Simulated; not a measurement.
# Be2K4O8, r2SCAN: a self-consistent calculation at fixed positions

Program: an electronic-structure code (development build), plane waves with its own PAW datasets. The cell is disordered. It was generated, and needn't be a real material.

## Input

Lengths are in Å, energies in eV and positions fractional. Keys for the starting density, mixing and convergence are left out.

```yaml
crystal:
  lattice:
    - [6.008332, 0.625961, 0.131723]
    - [-0.502741, 6.029496, -0.874745]
    - [0.858793, 0.504726, 7.009566]
  atoms:
    - { symbol: Be, position: [0.93331, 0.0021, 0.721014] }
    - { symbol: Be, position: [0.009277, 0.187692, 0.456929] }
    - { symbol: K, position: [0.27254, 0.389991, 0.816006] }
    - { symbol: K, position: [0.404754, 0.860706, 0.541312] }
    - { symbol: K, position: [0.589646, 0.332805, 0.296544] }
    - { symbol: K, position: [0.983886, 0.763686, 0.230863] }
    - { symbol: O, position: [0.986795, 0.099756, 0.995547] }
    - { symbol: O, position: [0.692014, 0.976076, 0.038575] }
    - { symbol: O, position: [0.391904, 0.959773, 0.165522] }
    - { symbol: O, position: [0.818326, 0.713081, 0.605589] }
    - { symbol: O, position: [0.839194, 0.471363, 0.746506] }
    - { symbol: O, position: [0.669761, 0.749124, 0.854707] }
    - { symbol: O, position: [0.16428, 0.337686, 0.201713] }
    - { symbol: O, position: [0.249566, 0.902787, 0.922725] }
kpoints:
  mp_grid: { grid: [3, 3, 3], shift: [0.0, 0.5, 0.0] }
magnetization:
  spin_polarized: false
scf:
  occupations: { method: gaussian, width: 0.0348 }
  lower_state_search: "off"
hamiltonian:
  pseudopotentials: { kind: paw }
  xc: r2scan
basis:
  ecutwfc: 500
```

## Result

- Free energy: -10880.8854 eV per cell, -777.2061 eV per atom (its zero depends on the PAW datasets)
- Energy extrapolated to zero smearing: -10880.8836 eV per cell
- Valence electrons: 88
- k-points at the start of the run: 14
- Spin: not polarised

Electrons near each atom are the smooth valence density's integral over a sphere (radii in Å: Be 1.31, K 1.40, O 0.95). The spheres may overlap, only waves up to 11 Å⁻¹ are summed, and the values aren't ionic charges.

| Atom | Electrons |
|---|---|
| Be 1 | 1.38 |
| Be 2 | 1.27 |
| K 3 | 7.82 |
| K 4 | 7.85 |
| K 5 | 7.83 |
| K 6 | 7.87 |
| O 7 | 5.32 |
| O 8 | 5.29 |
| O 9 | 5.30 |
| O 10 | 5.39 |
| O 11 | 5.30 |
| O 12 | 5.28 |
| O 13 | 5.40 |
| O 14 | 5.28 |

Long-wave Fourier components of the smooth valence density, as its integral over the cell times exp(-iG·r), in electrons:

| h k l | d, Å | Re | Im |
|---|---|---|---|
| 0 0 1 | 6.975 | 12.7 | -0.36 |
| 0 1 0 | 6.090 | 8.10 | 8.01 |
| 1 0 0 | 5.972 | 1.54 | -0.16 |
| 1 0 1 | 4.919 | 0.76 | -2.98 |
| 0 1 -1 | 4.794 | 17.6 | 2.47 |
| 0 1 1 | 4.406 | 2.77 | -11.4 |
| 1 1 0 | 4.329 | -12.5 | -5.00 |
| 1 0 -1 | 4.231 | 8.97 | -4.51 |
| 1 -1 0 | 4.202 | 3.32 | -3.27 |
| 1 -1 1 | 3.895 | -1.52 | 14.4 |
| 1 1 1 | 3.763 | 10.7 | -3.62 |
| 1 1 -1 | 3.599 | -10.5 | 7.98 |
| 0 0 2 | 3.487 | -8.87 | -2.11 |
| 1 -1 -1 | 3.362 | 10.8 | 3.47 |

This state isn't known to be the ground state.
